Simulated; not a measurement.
# LaBi2O4I, PBE: a self-consistent calculation at fixed positions

Program: an electronic-structure code (development build), plane waves with its own PAW datasets. The cell is disordered. It was generated, and needn't be a real material.

## Input

Lengths are in Å, energies in eV and positions fractional. Keys for the starting density, mixing and convergence are left out.

```yaml
crystal:
  lattice:
    - [5.54487, 0.691904, 0.003014]
    - [0.163773, 5.2691, 0.574458]
    - [0.070175, -0.462004, 6.011793]
  atoms:
    - { symbol: La, position: [0.947429, 0.872314, 0.145892] }
    - { symbol: Bi, position: [0.083068, 0.364064, 0.773189] }
    - { symbol: Bi, position: [0.508338, 0.45617, 0.107417] }
    - { symbol: O, position: [0.003313, 0.845374, 0.649629] }
    - { symbol: O, position: [0.308518, 0.92359, 0.50035] }
    - { symbol: O, position: [0.638314, 0.704093, 0.5263] }
    - { symbol: O, position: [0.444459, 0.039445, 0.921022] }
    - { symbol: I, position: [0.624519, 0.203679, 0.571085] }
kpoints:
  mp_grid: { grid: [3, 4, 3], shift: [0.5, 0.0, 0.5] }
magnetization:
  spin_polarized: false
scf:
  occupations: { method: fermi_dirac }
  lower_state_search: "off"
hamiltonian:
  pseudopotentials: { kind: paw }
  xc: pbe
basis:
  ecutwfc: 420
```

## Result

- Free energy: -40816.1638 eV per cell, -5102.0205 eV per atom (its zero depends on the PAW datasets)
- Energy extrapolated to zero smearing: -40816.0648 eV per cell
- Valence electrons: 82
- k-points at the start of the run: 19
- Spin: not polarised

Electrons near each atom are the smooth valence density's integral over a sphere (radii in Å: La 1.40, Bi 1.40, O 0.95, I 1.40). The spheres may overlap, only waves up to 11 Å⁻¹ are summed, and the values aren't ionic charges.

| Atom | Electrons |
|---|---|
| La 1 | 8.02 |
| Bi 2 | 12.64 |
| Bi 3 | 12.69 |
| O 4 | 5.34 |
| O 5 | 5.28 |
| O 6 | 5.30 |
| O 7 | 5.41 |
| I 8 | 14.91 |

Long-wave Fourier components of the smooth valence density, as the integral over the cell of the density times exp(-iG·r), in electrons:

| h k l | d, Å | Re | Im |
|---|---|---|---|
| 0 0 1 | 6.027 | -6.27 | 12.6 |
| 1 0 0 | 5.521 | -9.71 | 4.14 |
| 0 1 0 | 5.237 | 1.83 | -9.04 |
| 1 1 0 | 4.130 | 4.38 | 9.56 |
| 1 0 -1 | 4.076 | -0.93 | -15.8 |
| 1 0 1 | 4.066 | 5.90 | 0.52 |
| 0 1 1 | 4.018 | 0.87 | 1.46 |
| 0 1 -1 | 3.892 | -19.7 | -3.22 |
| 1 -1 0 | 3.538 | 0.75 | -9.70 |
| 1 1 1 | 3.445 | -0.61 | -12.8 |
| 1 1 -1 | 3.370 | -2.88 | 14.1 |
| 1 -1 -1 | 3.083 | 15.4 | 15.8 |
| 1 -1 1 | 3.021 | 5.43 | -8.41 |
| 0 0 2 | 3.013 | 9.17 | -19.0 |

This state isn't known to be the ground state.
